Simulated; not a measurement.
# Mg6Ge6Ba3, a composed functional: a self-consistent calculation at fixed positions

Program: an electronic-structure code (development build), plane waves with its own PAW datasets. The cell is a slab in vacuum. It was generated, and needn't be a real material.

## Input

Lengths are in Å, energies in eV and positions fractional. Keys for the starting density, mixing and convergence are left out.

```yaml
crystal:
  lattice:
    - [9.217981, 0.0, 0.0]
    - [1.170022, -4.545749, 0.0]
    - [0.0, 0.0, 24.32620934]
  atoms:
    - { symbol: Mg, position: [0.205442, 0.869752, 0.41709835] }
    - { symbol: Mg, position: [0.827105, 0.115856, 0.5433778] }
    - { symbol: Mg, position: [0.393398, 0.314717, 0.65058263] }
    - { symbol: Mg, position: [0.408559, 0.313149, 0.34941737] }
    - { symbol: Mg, position: [0.00718, 0.447906, 0.48586832] }
    - { symbol: Mg, position: [0.604518, 0.666789, 0.59556587] }
    - { symbol: Ge, position: [0.090928, 0.419576, 0.3695558] }
    - { symbol: Ge, position: [0.688668, 0.630139, 0.48261394] }
    - { symbol: Ge, position: [0.288378, 0.85994, 0.60926479] }
    - { symbol: Ge, position: [0.480631, 0.758682, 0.40312797] }
    - { symbol: Ge, position: [0.113583, 0.9325, 0.5200747] }
    - { symbol: Ge, position: [0.685622, 0.136283, 0.64812454] }
    - { symbol: Ba, position: [0.786003, 0.084255, 0.38728491] }
    - { symbol: Ba, position: [0.388802, 0.28959, 0.50934217] }
    - { symbol: Ba, position: [0.005408, 0.480685, 0.63188413] }
kpoints:
  mp_grid: { grid: [2, 4, 1], shift: [0.0, 0.0, 0.0] }
magnetization:
  spin_polarized: false
scf:
  occupations: { method: fermi_dirac }
  lower_state_search: "off"
hamiltonian:
  pseudopotentials: { kind: paw }
  xc:
    exchange: { pbe: { weight: 1.0, kappa: 1.144, mu: 0.2678 } }
    correlation: { pbe: { weight: 1.0, beta: 0.0662 } }
efield:
  axis: 3
  dipole_correction: true
basis:
  ecutwfc: 420
```

## Result

- Free energy: -55545.5120 eV per cell, -3703.0341 eV per atom (its zero depends on the PAW datasets)
- Energy extrapolated to zero smearing: -55545.3903 eV per cell
- Valence electrons: 174
- k-points at the start of the run: 6
- Spin: not polarised

Electrons near each atom are the smooth valence density's integral over a sphere (radii in Å: Mg 1.40, Ge 1.40, Ba 1.40). The spheres may overlap, only waves up to 11 Å⁻¹ are summed, and the values aren't ionic charges.

| Atom | Electrons |
|---|---|
| Mg 1 | 9.06 |
| Mg 2 | 8.95 |
| Mg 3 | 8.95 |
| Mg 4 | 8.82 |
| Mg 5 | 9.01 |
| Mg 6 | 8.93 |
| Ge 7 | 12.74 |
| Ge 8 | 12.85 |
| Ge 9 | 12.91 |
| Ge 10 | 12.92 |
| Ge 11 | 13.05 |
| Ge 12 | 12.81 |
| Ba 13 | 7.35 |
| Ba 14 | 7.39 |
| Ba 15 | 7.37 |

Long-wave Fourier components of the smooth valence density, as the integral over the cell of the density times exp(-iG·r), in electrons:

| h k l | d, Å | Re | Im |
|---|---|---|---|
| 0 0 1 | 24.326 | -139 | 5.97 |
| 0 0 2 | 12.163 | 59.0 | -5.63 |
| 1 0 0 | 8.927 | -7.87 | -9.73 |
| 1 0 1 | 8.380 | -6.75 | 1.24 |
| 1 0 -1 | 8.380 | 11.5 | 11.9 |
| 0 0 3 | 8.109 | 14.6 | -0.74 |
| 1 0 2 | 7.197 | 20.8 | 6.93 |
| 1 0 -2 | 7.197 | -0.93 | -4.66 |
| 0 0 4 | 6.082 | -41.8 | 6.57 |
| 1 0 3 | 6.002 | -24.5 | -9.57 |
| 1 0 -3 | 6.002 | -15.6 | -9.17 |
| 1 0 4 | 5.026 | 17.6 | 5.80 |
| 1 0 -4 | 5.026 | 26.0 | 21.9 |
| 0 0 5 | 4.865 | 20.5 | -5.56 |

This state isn't known to be the ground state.
